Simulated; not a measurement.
# Ir2LiN6Ag3, PBE: a self-consistent calculation at fixed positions

Program: an electronic-structure code (development build), plane waves with its own PAW datasets. The cell is a known structure type with other elements put in, then strained and with its atoms displaced. It was generated, and needn't be a real material.

## Input

Lengths are in Å, energies in eV and positions fractional. Keys for the starting density, mixing and convergence are left out.

```yaml
crystal:
  lattice:
    - [2.748155, 4.774912, -0.085381]
    - [2.668404, -4.728833, 0.015799]
    - [1.92601, 0.084785, -6.350588]
  atoms:
    - { symbol: Ir, position: [0.341642, 0.685913, 0.973979] }
    - { symbol: Ir, position: [0.648694, 0.322538, 0.984726] }
    - { symbol: Li, position: [0.022892, 0.994572, 0.013854] }
    - { symbol: "N", position: [0.432837, 0.42415, 0.803404] }
    - { symbol: "N", position: [0.613661, 0.632057, 0.177139] }
    - { symbol: "N", position: [0.738745, 0.082149, 0.831433] }
    - { symbol: "N", position: [0.925266, 0.262538, 0.162758] }
    - { symbol: "N", position: [0.293079, 0.930284, 0.144547] }
    - { symbol: "N", position: [0.038274, 0.702524, 0.847762] }
    - { symbol: Ag, position: [0.848464, 0.173212, 0.504485] }
    - { symbol: Ag, position: [0.179046, 0.826138, 0.51473] }
    - { symbol: Ag, position: [0.48153, 0.480892, 0.499235] }
kpoints:
  mp_grid: { grid: [4, 4, 3], shift: [0.5, 0.0, 0.0] }
magnetization:
  spin_polarized: false
scf:
  occupations: { method: fermi_dirac }
  lower_state_search: "off"
hamiltonian:
  pseudopotentials: { kind: paw }
  xc: pbe
basis:
  ecutwfc: 420
```

## Result

- Free energy: -49139.5446 eV per cell, -4094.9620 eV per atom (its zero depends on the PAW datasets)
- Energy extrapolated to zero smearing: -49139.3866 eV per cell
- Valence electrons: 124
- k-points at the start of the run: 24
- Spin: not polarised

Electrons near each atom are the smooth valence density's integral over a sphere (radii in Å: Ir 1.40, Li 1.40, N 1.02, Ag 1.40). The spheres may overlap, only waves up to 11 Å⁻¹ are summed, and the values aren't ionic charges.

| Atom | Electrons |
|---|---|
| Ir 1 | 16.21 |
| Ir 2 | 16.36 |
| Li 3 | 3.47 |
| N 4 | 4.82 |
| N 5 | 4.60 |
| N 6 | 4.82 |
| N 7 | 4.58 |
| N 8 | 4.85 |
| N 9 | 4.82 |
| Ag 10 | 18.07 |
| Ag 11 | 17.98 |
| Ag 12 | 18.28 |

Long-wave Fourier components of the smooth valence density, as its integral over the cell times exp(-iG·r), in electrons:

| h k l | d, Å | Re | Im |
|---|---|---|---|
| 0 0 1 | 6.324 | -5.77 | 5.92 |
| 1 -1 0 | 4.750 | -13.2 | 0.80 |
| 1 0 0 | 4.555 | -12.9 | -1.90 |
| 0 1 0 | 4.518 | -10.2 | -0.75 |
| 1 0 1 | 4.304 | -10.2 | 1.90 |
| 0 1 1 | 4.219 | -7.04 | 0.94 |
| 1 -1 1 | 3.838 | -9.77 | -5.22 |
| 1 -1 -1 | 3.760 | -11.9 | -0.35 |
| 0 1 -1 | 3.300 | -4.56 | 4.47 |
| 1 0 -1 | 3.289 | -10.7 | 3.57 |
| 0 0 2 | 3.162 | 50.1 | 1.05 |
| 1 0 2 | 3.018 | -8.70 | -7.92 |
| 0 1 2 | 2.970 | -5.03 | -6.10 |
| 2 -1 0 | 2.712 | -29.4 | 4.47 |

This state isn't known to be the ground state.
